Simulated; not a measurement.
# Ir4Ge4Ce2, r2SCAN +U: a self-consistent calculation at fixed positions

Program: an electronic-structure code (development build), plane waves with its own PAW datasets. The cell is strained, with displaced atoms. It was generated, and needn't be a real material.

## Input

Lengths are in Å, energies in eV and positions fractional. Keys for the starting density, mixing and convergence are left out.

```yaml
crystal:
  lattice:
    - [4.187523, -0.102299, -0.025093]
    - [-0.102299, 4.169347, -0.044972]
    - [-0.059715, -0.10702, 9.951441]
  atoms:
    - { symbol: Ir, position: [0.013514, 0.983104, 0.003984] }
    - { symbol: Ir, position: [0.493774, 0.490184, 0.996181] }
    - { symbol: Ge, position: [0.9872, 0.500242, 0.858397] }
    - { symbol: Ge, position: [0.514026, 0.006761, 0.143959] }
    - { symbol: Ce, position: [0.991742, 0.492904, 0.260662] }
    - { symbol: Ce, position: [0.506765, 0.996388, 0.738475] }
    - { symbol: Ge, position: [0.004387, 0.979275, 0.506647] }
    - { symbol: Ge, position: [0.490619, 0.497422, 0.501115] }
    - { symbol: Ir, position: [0.984636, 0.498994, 0.631443] }
    - { symbol: Ir, position: [0.49259, 0.994843, 0.37063] }
kpoints:
  mp_grid: { grid: [4, 4, 2], shift: [0.5, 0.5, 0.0] }
magnetization:
  spin_polarized: true
scf:
  occupations: { method: fermi_dirac }
hamiltonian:
  pseudopotentials: { kind: paw }
  xc: r2scan
  hubbard:
    projectors: all-electron-ortho-atomic
    sites:
      - { species: Ce, l: f, u_eff: 7.45 }
      - { species: Ir, l: d, u_eff: 2.84 }
basis:
  ecutwfc: 500
```

## Result

- Free energy: -78183.7662 eV per cell, -7818.3766 eV per atom (its zero depends on the PAW datasets)
- Energy extrapolated to zero smearing: -78183.6982 eV per cell
- Valence electrons: 148
- k-points at the start of the run: 16
- Spin: collinear
- Total spin moment of the cell: about 2.1 μB

Electrons near each atom are the smooth valence density's integral over a sphere (radii in Å: Ir 1.40, Ge 1.40, Ce 1.40). The spheres may overlap, only waves up to 11 Å⁻¹ are summed, and the values aren't ionic charges. The spin moments are the program's own, from other spheres that don't overlap.

| Atom | Electrons | Spin moment, μB |
|---|---|---|
| Ir 1 | 16.19 | -0.01 |
| Ir 2 | 16.20 | -0.01 |
| Ge 3 | 13.65 | 0.00 |
| Ge 4 | 13.62 | 0.00 |
| Ce 5 | 9.35 | 0.99 |
| Ce 6 | 9.38 | 0.99 |
| Ge 7 | 13.50 | -0.01 |
| Ge 8 | 13.49 | -0.01 |
| Ir 9 | 16.64 | 0.00 |
| Ir 10 | 16.59 | 0.00 |

Long-wave Fourier components of the smooth valence density, as its integral over the cell times exp(-iG·r), in electrons:

| h k l | d, Å | Re | Im |
|---|---|---|---|
| 0 0 1 | 9.949 | -1.32 | 0.66 |
| 0 0 2 | 4.975 | 28.3 | -1.18 |
| 1 0 0 | 4.184 | -0.07 | 0.65 |
| 0 1 0 | 4.165 | -0.14 | 1.58 |
| 1 0 -1 | 3.874 | 1.44 | -21.8 |
| 0 1 -1 | 3.872 | 0.24 | 21.3 |
| 1 0 1 | 3.839 | -0.88 | 22.0 |
| 0 1 1 | 3.812 | -0.69 | -23.6 |
| 0 0 3 | 3.316 | 2.67 | 1.55 |
| 0 1 -2 | 3.228 | 0.42 | 3.06 |
| 1 0 -2 | 3.222 | -1.60 | -0.86 |
| 1 0 2 | 3.182 | 1.50 | -5.25 |
| 0 1 2 | 3.159 | -0.75 | 0.43 |
| 1 -1 0 | 3.027 | -9.51 | -4.45 |

This state isn't known to be the ground state. An open f shell has many self-consistent states, and a run often ends in a higher one.
